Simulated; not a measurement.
# CrKP2S6, a composed functional: a self-consistent calculation at fixed positions

Program: an electronic-structure code (development build), plane waves with its own PAW datasets. The cell is a crystal's, with a point defect. It was generated, and needn't be a real material.

## Input

Lengths are in Å, energies in eV and positions fractional. Keys for the starting density, mixing and convergence are left out.

```yaml
crystal:
  lattice:
    - [4.236102, 4.771382, -0.01877]
    - [4.172692, -4.715052, -0.017747]
    - [0.891341, 0.006458, -6.227394]
  atoms:
    - { symbol: Cr, position: [0.479135, 0.501597, 0.993965] }
    - { symbol: K, position: [0.091529, 0.919468, 0.500993] }
    - { symbol: P, position: [0.036382, 0.362232, 0.914346] }
    - { symbol: P, position: [0.648714, 0.967588, 0.084195] }
    - { symbol: S, position: [0.796927, 0.468793, 0.77101] }
    - { symbol: S, position: [0.5203, 0.188, 0.229571] }
    - { symbol: S, position: [0.159681, 0.490473, 0.22008] }
    - { symbol: S, position: [0.309249, 0.391294, 0.698653] }
    - { symbol: S, position: [0.638636, 0.661834, 0.304186] }
    - { symbol: S, position: [0.972378, 0.041028, 0.008342] }
kpoints:
  mp_grid: { grid: [3, 3, 3], shift: [0.5, 0.0, 0.0] }
magnetization:
  spin_polarized: false
scf:
  occupations: { method: fermi_dirac }
  lower_state_search: "off"
hamiltonian:
  pseudopotentials: { kind: paw }
  xc: { exchange: slater, correlation: lyp }
basis:
  ecutwfc: 420
```

## Result

- Free energy: -11323.7146 eV per cell, -1132.3715 eV per atom (its zero depends on the PAW datasets)
- Energy extrapolated to zero smearing: -11323.5644 eV per cell
- Valence electrons: 69
- k-points at the start of the run: 14
- Spin: not polarised

Electrons near each atom are the smooth valence density's integral over a sphere (radii in Å: Cr 1.40, K 1.40, P 1.39, S 1.32). The spheres may overlap, only waves up to 11 Å⁻¹ are summed, and the values aren't ionic charges.

| Atom | Electrons |
|---|---|
| Cr 1 | 13.36 |
| K 2 | 7.79 |
| P 3 | 5.37 |
| P 4 | 5.10 |
| S 5 | 5.44 |
| S 6 | 5.48 |
| S 7 | 5.16 |
| S 8 | 5.35 |
| S 9 | 5.17 |
| S 10 | 5.61 |

Long-wave Fourier components of the smooth valence density, as its integral over the cell times exp(-iG·r), in electrons:

| h k l | d, Å | Re | Im |
|---|---|---|---|
| 1 0 0 | 6.296 | -5.63 | -2.26 |
| 0 0 1 | 6.223 | 15.5 | -4.64 |
| 0 1 0 | 6.214 | -14.2 | -4.32 |
| 1 -1 0 | 4.743 | 17.4 | 2.05 |
| 1 0 1 | 4.693 | -9.05 | 10.7 |
| 0 1 1 | 4.658 | -7.65 | -12.4 |
| 1 0 -1 | 4.200 | -11.7 | -1.42 |
| 0 1 -1 | 4.176 | -15.2 | -1.00 |
| 1 1 0 | 4.159 | 10.6 | 3.80 |
| 1 -1 1 | 3.772 | 8.11 | 12.6 |
| 1 -1 -1 | 3.772 | 4.23 | 9.46 |
| 1 1 1 | 3.718 | 9.56 | 4.89 |
| 1 1 -1 | 3.246 | 1.04 | -0.27 |
| 2 0 0 | 3.148 | 11.8 | -6.35 |

This state isn't known to be the ground state.
